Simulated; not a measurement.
# Au2Yb2S4, PBE +U: a self-consistent calculation at fixed positions

Program: an electronic-structure code (development build), plane waves with its own PAW datasets. The cell is a known structure type with other elements put in, at an estimated volume. It was generated, and needn't be a real material.

## Input

Lengths are in Å, energies in eV and positions fractional. Keys for the starting density, mixing and convergence are left out.

```yaml
crystal:
  lattice:
    - [0.0, 5.41354704, 0.0]
    - [5.41354704, 0.0, 0.0]
    - [2.70677301, 2.70677301, -5.96490757]
  atoms:
    - { symbol: Au, position: [0.5, 0.5, 0.0] }
    - { symbol: Au, position: [0.25, 0.75, 0.5] }
    - { symbol: Yb, position: [0.0, 0.0, 0.0] }
    - { symbol: Yb, position: [0.75, 0.25, 0.5] }
    - { symbol: S, position: [0.29, 0.29, 0.42] }
    - { symbol: S, position: [0.04, 0.54, 0.92] }
    - { symbol: S, position: [0.46, 0.96, 0.08] }
    - { symbol: S, position: [0.71, 0.71, 0.58] }
kpoints:
  mp_grid: { grid: [4, 4, 3], shift: [0.5, 0.5, 0.0] }
magnetization:
  spin_polarized: true
scf:
  occupations: { method: gaussian, width: 0.0276 }
hamiltonian:
  pseudopotentials: { kind: paw }
  xc: pbe
  hubbard:
    projectors: all-electron-ortho-atomic
    sites: [{ species: Yb, l: f, u_eff: 5.73 }]
basis:
  ecutwfc: 420
```

## Result

- Free energy: -57502.4699 eV per cell, -7187.8087 eV per atom (its zero depends on the PAW datasets)
- Energy extrapolated to zero smearing: -57502.4699 eV per cell
- Valence electrons: 110
- k-points at the start of the run: 16
- Spin: collinear, with every site's spin moment under 0.01 μB

Electrons near each atom are the smooth valence density's integral over a sphere (radii in Å: Au 1.40, Yb 1.40, S 1.32). The spheres may overlap, only waves up to 11 Å⁻¹ are summed, and the values aren't ionic charges.

| Atom | Electrons |
|---|---|
| Au 1 | 17.76 |
| Au 2 | 17.76 |
| Yb 3 | 22.12 |
| Yb 4 | 22.12 |
| S 5 | 5.33 |
| S 6 | 5.33 |
| S 7 | 5.33 |
| S 8 | 5.33 |

Long-wave Fourier components of the smooth valence density, as its integral over the cell times exp(-iG·r), in electrons:

| h k l | d, Å | Re | Im |
|---|---|---|---|
| 0 1 0 | 4.930 | 2.41 | -2.41 |
| 0 1 1 | 4.930 | 2.41 | 2.41 |
| 1 0 0 | 4.930 | 2.41 | 2.41 |
| 1 0 1 | 4.930 | 2.41 | -2.41 |
| 1 1 0 | 3.222 | 48.8 | 0.00 |
| 1 1 2 | 3.222 | 48.8 | 0.00 |
| 1 -1 1 | 3.222 | 48.8 | 0.00 |
| 1 -1 -1 | 3.222 | 48.8 | 0.00 |
| 0 1 2 | 3.205 | 8.91 | -8.91 |
| 0 1 -1 | 3.205 | 8.91 | 8.91 |
| 1 0 2 | 3.205 | 8.91 | 8.91 |
| 1 0 -1 | 3.205 | 8.91 | -8.91 |
| 0 0 2 | 2.982 | 62.5 | 0.00 |
| 0 2 1 | 2.707 | 60.6 | 0.00 |

This state isn't known to be the ground state.
